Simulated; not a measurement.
# Nb2O10P2, r2SCAN: a self-consistent calculation at fixed positions

Program: an electronic-structure code (development build), plane waves with its own PAW datasets. The cell matches entry 1517726 of the Crystallography Open Database, at 1.024 times its volume per atom.

## Input

Lengths are in Å, energies in eV and positions fractional. Keys for the starting density, mixing and convergence are left out.

```yaml
crystal:
  lattice:
    - [6.45554, 0.0, 0.0]
    - [0.0, 6.45554, 0.0]
    - [0.0, 0.0, 4.1546772]
  atoms:
    - { symbol: Nb, position: [0.25, 0.25, 0.7813] }
    - { symbol: Nb, position: [0.75, 0.75, 0.2187] }
    - { symbol: O, position: [0.25, 0.25, 0.2049] }
    - { symbol: O, position: [0.75, 0.75, 0.7951] }
    - { symbol: P, position: [0.25, 0.75, 0.5] }
    - { symbol: P, position: [0.75, 0.25, 0.5] }
    - { symbol: O, position: [0.75, 0.4444, 0.2875] }
    - { symbol: O, position: [0.0556, 0.75, 0.2875] }
    - { symbol: O, position: [0.75, 0.0556, 0.2875] }
    - { symbol: O, position: [0.4444, 0.75, 0.2875] }
    - { symbol: O, position: [0.25, 0.5556, 0.7125] }
    - { symbol: O, position: [0.5556, 0.25, 0.7125] }
    - { symbol: O, position: [0.25, 0.9444, 0.7125] }
    - { symbol: O, position: [0.9444, 0.25, 0.7125] }
kpoints:
  mp_grid: { grid: [3, 3, 4], shift: [0.5, 0.5, 0.5] }
magnetization:
  spin_polarized: false
scf:
  occupations: { method: fermi_dirac, width: 0.0344 }
  lower_state_search: "off"
hamiltonian:
  pseudopotentials: { kind: paw }
  xc: r2scan
basis:
  ecutwfc: 500
```

## Result

- Free energy: -16343.0844 eV per cell, -1167.3632 eV per atom (its zero depends on the PAW datasets)
- Energy extrapolated to zero smearing: -16343.0844 eV per cell
- Valence electrons: 96
- k-points at the start of the run: 6
- Spin: not polarised

Electrons near each atom are the smooth valence density's integral over a sphere (radii in Å: Nb 1.40, O 0.95, P 1.39). The spheres may overlap, only waves up to 11 Å⁻¹ are summed, and the values aren't ionic charges.

| Atom | Electrons |
|---|---|
| Nb 1 | 12.05 |
| Nb 2 | 12.05 |
| O 3 | 5.77 |
| O 4 | 5.77 |
| P 5 | 9.72 |
| P 6 | 9.72 |
| O 7 | 5.98 |
| O 8 | 5.98 |
| O 9 | 5.98 |
| O 10 | 5.98 |
| O 11 | 5.98 |
| O 12 | 5.98 |
| O 13 | 5.98 |
| O 14 | 5.98 |

Long-wave Fourier components of the smooth valence density, as the integral over the cell of the density times exp(-iG·r), in electrons:

| h k l | d, Å | Re | Im |
|---|---|---|---|
| 1 1 0 | 4.565 | -8.65 | 0.00 |
| 1 -1 0 | 4.565 | 8.65 | 0.00 |
| 0 0 1 | 4.155 | -8.37 | 0.00 |
| 0 1 1 | 3.494 | 17.9 | 0.00 |
| 0 1 -1 | 3.494 | -17.9 | 0.00 |
| 1 0 1 | 3.494 | 17.9 | 0.00 |
| 1 0 -1 | 3.494 | -17.9 | 0.00 |
| 0 2 0 | 3.228 | -31.2 | 0.00 |
| 2 0 0 | 3.228 | -31.2 | 0.00 |
| 1 1 1 | 3.073 | -11.2 | 0.00 |
| 1 1 -1 | 3.073 | -11.2 | 0.00 |
| 1 -1 1 | 3.073 | 11.2 | 0.00 |
| 1 -1 -1 | 3.073 | 11.2 | 0.00 |
| 0 2 1 | 2.549 | -1.73 | 0.00 |

This state isn't known to be the ground state.
